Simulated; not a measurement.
# Ta8Se16Pb8, PBE: a self-consistent calculation at fixed positions

Program: an electronic-structure code (development build), plane waves with its own PAW datasets. The cell is disordered. It was generated, and needn't be a real material.

## Input

Lengths are in Å, energies in eV and positions fractional. Keys for the starting density, mixing and convergence are left out.

```yaml
crystal:
  lattice:
    - [9.195695, -0.616202, -0.920899]
    - [-1.421415, 8.635239, 0.008151]
    - [0.592219, -1.142354, 10.140456]
  atoms:
    - { symbol: Ta, position: [0.037684, 0.639914, 0.825551] }
    - { symbol: Ta, position: [0.758809, 0.053578, 0.180539] }
    - { symbol: Ta, position: [0.02981, 0.014007, 0.824211] }
    - { symbol: Ta, position: [0.233327, 0.36897, 0.825096] }
    - { symbol: Ta, position: [0.285958, 0.749157, 0.077766] }
    - { symbol: Ta, position: [0.543292, 0.056172, 0.433822] }
    - { symbol: Ta, position: [0.696303, 0.364388, 0.698729] }
    - { symbol: Ta, position: [0.505093, 0.643697, 0.738637] }
    - { symbol: Se, position: [0.316049, 0.398177, 0.284728] }
    - { symbol: Se, position: [0.92017, 0.334977, 0.943037] }
    - { symbol: Se, position: [0.52499, 0.244185, 0.206505] }
    - { symbol: Se, position: [0.036788, 0.407826, 0.589121] }
    - { symbol: Se, position: [0.739473, 0.860752, 0.918338] }
    - { symbol: Se, position: [0.786456, 0.596045, 0.001509] }
    - { symbol: Se, position: [0.50091, 0.456862, 0.011722] }
    - { symbol: Se, position: [0.819312, 0.406191, 0.181238] }
    - { symbol: Se, position: [0.321549, 0.881443, 0.799915] }
    - { symbol: Se, position: [0.776747, 0.051399, 0.64513] }
    - { symbol: Se, position: [0.316382, 0.386473, 0.544099] }
    - { symbol: Se, position: [0.027652, 0.901879, 0.101232] }
    - { symbol: Se, position: [0.242765, 0.07519, 0.323649] }
    - { symbol: Se, position: [0.398202, 0.725878, 0.48388] }
    - { symbol: Se, position: [0.097967, 0.218143, 0.118172] }
    - { symbol: Se, position: [0.310429, 0.082533, 0.017279] }
    - { symbol: Pb, position: [0.537882, 0.670316, 0.248077] }
    - { symbol: Pb, position: [0.821293, 0.74059, 0.624821] }
    - { symbol: Pb, position: [0.676668, 0.474163, 0.415986] }
    - { symbol: Pb, position: [0.609408, 0.178896, 0.94318] }
    - { symbol: Pb, position: [0.860988, 0.775957, 0.307308] }
    - { symbol: Pb, position: [0.973423, 0.10963, 0.437459] }
    - { symbol: Pb, position: [0.09031, 0.697724, 0.480775] }
    - { symbol: Pb, position: [0.264249, 0.069648, 0.603848] }
kpoints:
  mp_grid: { grid: [2, 2, 2], shift: [0.5, 0.5, 0.0] }
magnetization:
  spin_polarized: false
scf:
  occupations: { method: gaussian, width: 0.0468 }
  lower_state_search: "off"
hamiltonian:
  pseudopotentials: { kind: paw }
  xc: pbe
basis:
  ecutwfc: 420
```

## Result

- Free energy: -262191.9051 eV per cell, -8193.4970 eV per atom (its zero depends on the PAW datasets)
- Energy extrapolated to zero smearing: -262191.8863 eV per cell
- Valence electrons: 472
- k-points at the start of the run: 4
- Spin: not polarised

Electrons near each atom are the smooth valence density's integral over a sphere (radii in Å: Ta 1.40, Se 1.40, Pb 1.40). The spheres may overlap, only waves up to 11 Å⁻¹ are summed, and the values aren't ionic charges.

| Atom | Electrons |
|---|---|
| Ta 1 | 10.71 |
| Ta 2 | 10.76 |
| Ta 3 | 10.74 |
| Ta 4 | 10.68 |
| Ta 5 | 10.64 |
| Ta 6 | 10.65 |
| Ta 7 | 10.67 |
| Ta 8 | 10.68 |
| Se 9 | 14.95 |
| Se 10 | 14.88 |
| Se 11 | 14.99 |
| Se 12 | 14.94 |
| Se 13 | 14.90 |
| Se 14 | 14.90 |
| Se 15 | 14.93 |
| Se 16 | 14.96 |
| Se 17 | 14.90 |
| Se 18 | 14.94 |
| Se 19 | 14.93 |
| Se 20 | 14.93 |
| Se 21 | 14.92 |
| Se 22 | 14.95 |
| Se 23 | 14.87 |
| Se 24 | 14.96 |
| Pb 25 | 12.11 |
| Pb 26 | 12.13 |
| Pb 27 | 12.07 |
| Pb 28 | 12.02 |
| Pb 29 | 12.13 |
| Pb 30 | 12.05 |
| Pb 31 | 12.01 |
| Pb 32 | 12.06 |

Long-wave Fourier components of the smooth valence density, as the integral over the cell of the density times exp(-iG·r), in electrons:

| h k l | d, Å | Re | Im |
|---|---|---|---|
| 0 0 1 | 10.130 | 18.3 | -11.8 |
| 1 0 0 | 9.003 | 3.92 | -1.38 |
| 0 1 0 | 8.451 | 0.46 | -22.6 |
| 1 -1 0 | 7.032 | 36.2 | -21.5 |
| 1 0 -1 | 6.949 | 6.22 | 4.37 |
| 0 1 -1 | 6.948 | 29.2 | -10.5 |
| 1 0 1 | 6.529 | 4.99 | 39.1 |
| 0 1 1 | 6.111 | -15.7 | -11.6 |
| 1 -1 1 | 5.944 | -20.6 | -54.9 |
| 1 -1 -1 | 5.623 | 24.8 | -1.76 |
| 1 1 0 | 5.550 | 5.25 | -15.2 |
| 1 1 -1 | 5.144 | 7.65 | -6.92 |
| 0 0 2 | 5.065 | 24.8 | -13.5 |
| 1 1 1 | 4.632 | 6.85 | -25.9 |

This state isn't known to be the ground state.
